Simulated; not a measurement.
# Ir3MnGa2, PBEsol: a self-consistent calculation at fixed positions

Program: an electronic-structure code (development build), plane waves with its own PAW datasets. The cell is a known structure type with other elements put in, then strained and with its atoms displaced. It was generated, and needn't be a real material.

## Input

Lengths are in Å, energies in eV and positions fractional. Keys for the starting density, mixing and convergence are left out.

```yaml
crystal:
  lattice:
    - [5.270268, -0.001014, 0.005423]
    - [-2.636012, 4.563715, -0.000903]
    - [0.003791, 0.001459, 3.680967]
  atoms:
    - { symbol: Ir, position: [0.499509, 0.000702, 0.491947] }
    - { symbol: Ir, position: [0.503252, 0.497866, 0.49356] }
    - { symbol: Ir, position: [0.999694, 0.511213, 0.494816] }
    - { symbol: Mn, position: [0.998046, 0.008002, 0.996833] }
    - { symbol: Ga, position: [0.341032, 0.669391, 0.975275] }
    - { symbol: Ga, position: [0.664694, 0.334739, 0.99231] }
kpoints:
  mp_grid: { grid: [4, 4, 5], shift: [0.0, 0.0, 0.0] }
magnetization:
  spin_polarized: false
scf:
  occupations: { method: fermi_dirac }
  lower_state_search: "off"
hamiltonian:
  pseudopotentials: { kind: paw }
  xc: pbesol
basis:
  ecutwfc: 420
```

## Result

- Free energy: -46748.4267 eV per cell, -7791.4044 eV per atom (its zero depends on the PAW datasets)
- Energy extrapolated to zero smearing: -46748.2864 eV per cell
- Valence electrons: 92
- k-points at the start of the run: 42
- Spin: not polarised

Electrons near each atom are the smooth valence density's integral over a sphere (radii in Å: Ir 1.40, Mn 1.40, Ga 1.40). The spheres may overlap, only waves up to 11 Å⁻¹ are summed, and the values aren't ionic charges.

| Atom | Electrons |
|---|---|
| Ir 1 | 16.38 |
| Ir 2 | 16.40 |
| Ir 3 | 16.37 |
| Mn 4 | 13.89 |
| Ga 5 | 13.23 |
| Ga 6 | 13.28 |

Long-wave Fourier components of the smooth valence density, as its integral over the cell times exp(-iG·r), in electrons:

| h k l | d, Å | Re | Im |
|---|---|---|---|
| 1 -1 0 | 4.565 | -11.1 | -0.68 |
| 0 1 0 | 4.563 | -11.5 | 0.20 |
| 1 0 0 | 4.563 | -12.2 | 0.62 |
| 0 0 1 | 3.681 | -3.90 | 0.83 |
| 1 0 1 | 2.868 | 11.0 | -0.03 |
| 1 -1 1 | 2.867 | 10.2 | 1.40 |
| 0 1 1 | 2.866 | 9.90 | -1.46 |
| 0 1 -1 | 2.864 | 11.5 | -0.48 |
| 1 -1 -1 | 2.863 | 11.9 | 1.93 |
| 1 0 -1 | 2.862 | 9.41 | 0.40 |
| 1 -2 0 | 2.635 | 17.5 | 2.75 |
| 2 -1 0 | 2.635 | 17.6 | 0.26 |
| 1 1 0 | 2.634 | 17.6 | -0.35 |
| 2 -2 0 | 2.282 | 21.3 | 1.78 |

This state isn't known to be the ground state.
